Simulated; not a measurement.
# Na3F6PH4Pt, r2SCAN: a self-consistent calculation at fixed positions

Program: an electronic-structure code (development build), plane waves with its own PAW datasets. The cell is a stack of two films. It was generated, and needn't be a real material.

## Input

Lengths are in Å, energies in eV and positions fractional. Keys for the starting density, mixing and convergence are left out.

```yaml
crystal:
  lattice:
    - [5.150699, -0.075098, 0.040802]
    - [-2.527395, 4.477485, -0.084654]
    - [0.072382, -0.131639, 9.15507]
  atoms:
    - { symbol: Na, position: [0.507707, 0.1394, 0.309705] }
    - { symbol: F, position: [0.699907, 0.944529, 0.159534] }
    - { symbol: F, position: [0.130959, 0.97907, 0.150948] }
    - { symbol: F, position: [0.322272, 0.338129, 0.446595] }
    - { symbol: F, position: [0.903226, 0.361319, 0.434138] }
    - { symbol: F, position: [0.323, 0.76359, 0.44766] }
    - { symbol: F, position: [0.700094, 0.552483, 0.151881] }
    - { symbol: P, position: [0.841508, 0.806114, 0.045353] }
    - { symbol: H, position: [0.343089, 0.81783, 0.828674] }
    - { symbol: H, position: [0.904658, 0.398386, 0.848643] }
    - { symbol: H, position: [0.061311, 0.228475, 0.64898] }
    - { symbol: H, position: [0.482524, 0.638267, 0.659159] }
    - { symbol: Pt, position: [0.177981, 0.517011, 0.753319] }
    - { symbol: Na, position: [0.520617, 0.173837, 0.653911] }
    - { symbol: Na, position: [0.840542, 0.821746, 0.855156] }
kpoints:
  mp_grid: { grid: [4, 4, 2], shift: [0.0, 0.5, 0.0] }
magnetization:
  spin_polarized: false
scf:
  occupations: { method: fermi_dirac }
  lower_state_search: "off"
hamiltonian:
  pseudopotentials: { kind: paw }
  xc: r2scan
basis:
  ecutwfc: 500
```

## Result

- Free energy: -22675.6529 eV per cell, -1511.7102 eV per atom (its zero depends on the PAW datasets)
- Energy extrapolated to zero smearing: -22675.4875 eV per cell
- Valence electrons: 96
- k-points at the start of the run: 16
- Spin: not polarised

Electrons near each atom are the smooth valence density's integral over a sphere (radii in Å: Na 1.40, F 0.96, P 1.39, H 0.66, Pt 1.40). The spheres may overlap, only waves up to 11 Å⁻¹ are summed, and the values aren't ionic charges.

| Atom | Electrons |
|---|---|
| Na 1 | 8.67 |
| F 2 | 6.86 |
| F 3 | 6.83 |
| F 4 | 6.54 |
| F 5 | 6.52 |
| F 6 | 6.52 |
| F 7 | 6.91 |
| P 8 | 8.71 |
| H 9 | 0.82 |
| H 10 | 0.81 |
| H 11 | 0.71 |
| H 12 | 0.70 |
| Pt 13 | 17.64 |
| Na 14 | 8.25 |
| Na 15 | 9.12 |

Long-wave Fourier components of the smooth valence density, as its integral over the cell times exp(-iG·r), in electrons:

| h k l | d, Å | Re | Im |
|---|---|---|---|
| 0 0 1 | 9.151 | -6.20 | 0.63 |
| 0 0 2 | 4.576 | -15.8 | -0.29 |
| 1 -1 0 | 4.462 | -5.69 | 1.09 |
| 1 0 0 | 4.449 | -3.10 | -3.73 |
| 0 1 0 | 4.439 | -2.90 | -0.46 |
| 1 -1 1 | 4.056 | 5.27 | -8.00 |
| 0 1 -1 | 4.040 | 12.0 | 34.5 |
| 1 0 -1 | 4.002 | 0.09 | 7.02 |
| 1 0 1 | 4.000 | 23.3 | 25.1 |
| 1 -1 -1 | 3.967 | 32.1 | 2.68 |
| 0 1 1 | 3.950 | 4.53 | 2.77 |
| 1 -1 2 | 3.240 | -1.34 | -7.54 |
| 0 1 -2 | 3.233 | 1.34 | 7.94 |
| 1 0 -2 | 3.191 | -4.12 | -3.70 |

This state isn't known to be the ground state.
